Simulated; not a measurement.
# Nd4Mn4Li4, PBE: a self-consistent calculation at fixed positions

Program: an electronic-structure code (development build), plane waves with its own PAW datasets. The cell is a known structure type with other elements put in, at an estimated volume. It was generated, and needn't be a real material.

## Input

Lengths are in Å, energies in eV and positions fractional. Keys for the starting density, mixing and convergence are left out.

```yaml
crystal:
  lattice:
    - [4.22460212, 4.22460212, 0.0]
    - [0.0, 4.22460212, 7.10829914]
    - [4.22460212, 0.0, 7.10829914]
  atoms:
    - { symbol: Nd, position: [0.1435, 0.3565, 0.8565], spin: 3.0 }
    - { symbol: Nd, position: [0.6435, 0.8565, 0.3565], spin: 3.0 }
    - { symbol: Nd, position: [0.3565, 0.6435, 0.1435], spin: 3.0 }
    - { symbol: Nd, position: [0.8565, 0.1435, 0.6435], spin: 3.0 }
    - { symbol: Mn, position: [0.0, 0.0, 0.0], spin: 4.5 }
    - { symbol: Mn, position: [0.5, 0.5, 0.5], spin: 4.5 }
    - { symbol: Mn, position: [0.0, 0.5, 0.5], spin: 4.5 }
    - { symbol: Mn, position: [0.5, 0.0, 0.0], spin: 4.5 }
    - { symbol: Li, position: [0.43, 0.07, 0.57] }
    - { symbol: Li, position: [0.93, 0.57, 0.07] }
    - { symbol: Li, position: [0.07, 0.93, 0.43] }
    - { symbol: Li, position: [0.57, 0.43, 0.93] }
kpoints:
  mp_grid: { grid: [3, 3, 3], shift: [0.0, 0.0, 0.0] }
magnetization:
  spin_polarized: true
scf:
  occupations: { method: fermi_dirac, width: 0.0237 }
hamiltonian:
  pseudopotentials: { kind: paw }
  xc: pbe
basis:
  ecutwfc: 420
```

## Result

- Free energy: -45731.4464 eV per cell, -3810.9539 eV per atom (its zero depends on the PAW datasets)
- Energy extrapolated to zero smearing: -45731.4373 eV per cell
- Valence electrons: 128
- k-points at the start of the run: 14 (the crystal's symmetry wasn't imposed)
- Spin: collinear
- Total spin moment of the cell: about 8.3 μB

Electrons near each atom are the smooth valence density's integral over a sphere (radii in Å: Nd 1.40, Mn 1.40, Li 1.40). The spheres may overlap, only waves up to 11 Å⁻¹ are summed, and the values aren't ionic charges. The spin moments are the program's own, from other spheres that don't overlap.

| Atom | Electrons | Spin moment, μB |
|---|---|---|
| Nd 1 | 11.92 | 3.19 |
| Nd 2 | 11.92 | 3.19 |
| Nd 3 | 11.92 | 3.19 |
| Nd 4 | 11.92 | 3.19 |
| Mn 5 | 14.66 | -1.90 |
| Mn 6 | 14.66 | -1.90 |
| Mn 7 | 14.66 | -1.90 |
| Mn 8 | 14.66 | -1.90 |
| Li 9 | 2.56 | 0.16 |
| Li 10 | 2.56 | 0.16 |
| Li 11 | 2.56 | 0.16 |
| Li 12 | 2.56 | 0.16 |

Long-wave Fourier components of the smooth valence density, as its integral over the cell times exp(-iG·r), in electrons:

| h k l | d, Å | Re | Im |
|---|---|---|---|
| 0 1 1 | 7.108 | 60.4 | 0.00 |
| 1 2 1 | 3.632 | 0.00 | 25.3 |
| 1 0 -1 | 3.632 | 0.00 | -25.3 |
| 1 1 2 | 3.632 | 0.00 | -25.3 |
| 1 -1 0 | 3.632 | 0.00 | 25.3 |
| 0 2 2 | 3.554 | 16.0 | 0.00 |
| 0 1 -1 | 2.987 | 8.26 | 0.00 |
| 2 1 1 | 2.987 | 8.26 | 0.00 |
| 0 2 0 | 2.754 | 38.2 | 0.00 |
| 0 0 2 | 2.754 | 38.2 | 0.00 |
| 2 0 0 | 2.754 | 38.2 | 0.00 |
| 2 2 2 | 2.754 | 38.2 | 0.00 |
| 1 3 2 | 2.720 | 0.00 | 17.1 |
| 1 2 3 | 2.720 | 0.00 | -17.1 |

This state isn't known to be the ground state. An open f shell has many self-consistent states, and a run often ends in a higher one.
